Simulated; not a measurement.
# S5Sb2Ni2, a composed functional: a self-consistent calculation at fixed positions

Program: an electronic-structure code (development build), plane waves with its own PAW datasets. The cell is a known structure type with other elements put in, at an estimated volume. It was generated, and needn't be a real material.

## Input

Lengths are in Å, energies in eV and positions fractional. Keys for the starting density, mixing and convergence are left out.

```yaml
crystal:
  lattice:
    - [3.80221796, 0.0, 0.0]
    - [-1.90110898, 3.29282018, 0.0]
    - [-1.90110898, 1.09760706, 15.23191445]
  atoms:
    - { symbol: S, position: [0.607, 0.393, 0.821] }
    - { symbol: S, position: [0.469, 0.531, 0.407] }
    - { symbol: S, position: [0.744, 0.256, 0.232] }
    - { symbol: S, position: [0.005, 0.995, 0.015] }
    - { symbol: S, position: [0.868, 0.132, 0.604] }
    - { symbol: Sb, position: [0.106, 0.894, 0.318] }
    - { symbol: Sb, position: [0.921, 0.079, 0.763] }
    - { symbol: Ni, position: [0.691, 0.309, 0.073] }
    - { symbol: Ni, position: [0.521, 0.479, 0.563] }
kpoints:
  mp_grid: { grid: [6, 6, 2], shift: [0.5, 0.5, 0.5] }
magnetization:
  spin_polarized: false
scf:
  occupations: { method: cold, width: 0.0316 }
  lower_state_search: "off"
hamiltonian:
  pseudopotentials: { kind: paw }
  xc:
    exchange: { pbe: { weight: 1.0, kappa: 1.159, mu: 0.1614 } }
    correlation: lyp
basis:
  ecutwfc: 420
```

## Result

- Free energy: -28962.6058 eV per cell, -3218.0673 eV per atom (its zero depends on the PAW datasets)
- Energy extrapolated to zero smearing: -28962.6056 eV per cell
- Valence electrons: 96
- k-points at the start of the run: 21
- Spin: not polarised

Electrons near each atom are the smooth valence density's integral over a sphere (radii in Å: S 1.32, Sb 1.40, Ni 1.38). The spheres may overlap, only waves up to 11 Å⁻¹ are summed, and the values aren't ionic charges.

| Atom | Electrons |
|---|---|
| S 1 | 5.58 |
| S 2 | 5.42 |
| S 3 | 5.43 |
| S 4 | 5.20 |
| S 5 | 5.46 |
| Sb 6 | 13.17 |
| Sb 7 | 13.40 |
| Ni 8 | 17.40 |
| Ni 9 | 17.68 |

Long-wave Fourier components of the smooth valence density, as its integral over the cell times exp(-iG·r), in electrons:

| h k l | d, Å | Re | Im |
|---|---|---|---|
| 0 0 1 | 15.232 | -5.81 | -0.53 |
| 0 0 2 | 7.616 | 0.59 | -11.7 |
| 0 0 3 | 5.077 | 6.70 | -7.31 |
| 0 0 4 | 3.808 | 4.53 | -45.4 |
| 1 0 0 | 3.284 | -3.86 | 20.1 |
| 0 1 0 | 3.284 | -3.86 | -20.1 |
| 1 -1 -1 | 3.284 | -3.85 | -20.1 |
| 1 0 -1 | 3.259 | 13.8 | 13.7 |
| 1 -1 0 | 3.259 | 13.8 | -13.7 |
| 0 1 1 | 3.259 | 13.8 | -13.7 |
| 1 0 1 | 3.164 | 3.68 | 11.3 |
| 1 -1 -2 | 3.164 | 3.69 | -11.3 |
| 0 1 -1 | 3.164 | 3.68 | -11.3 |
| 1 0 -2 | 3.098 | -38.2 | -9.03 |

This state isn't known to be the ground state.
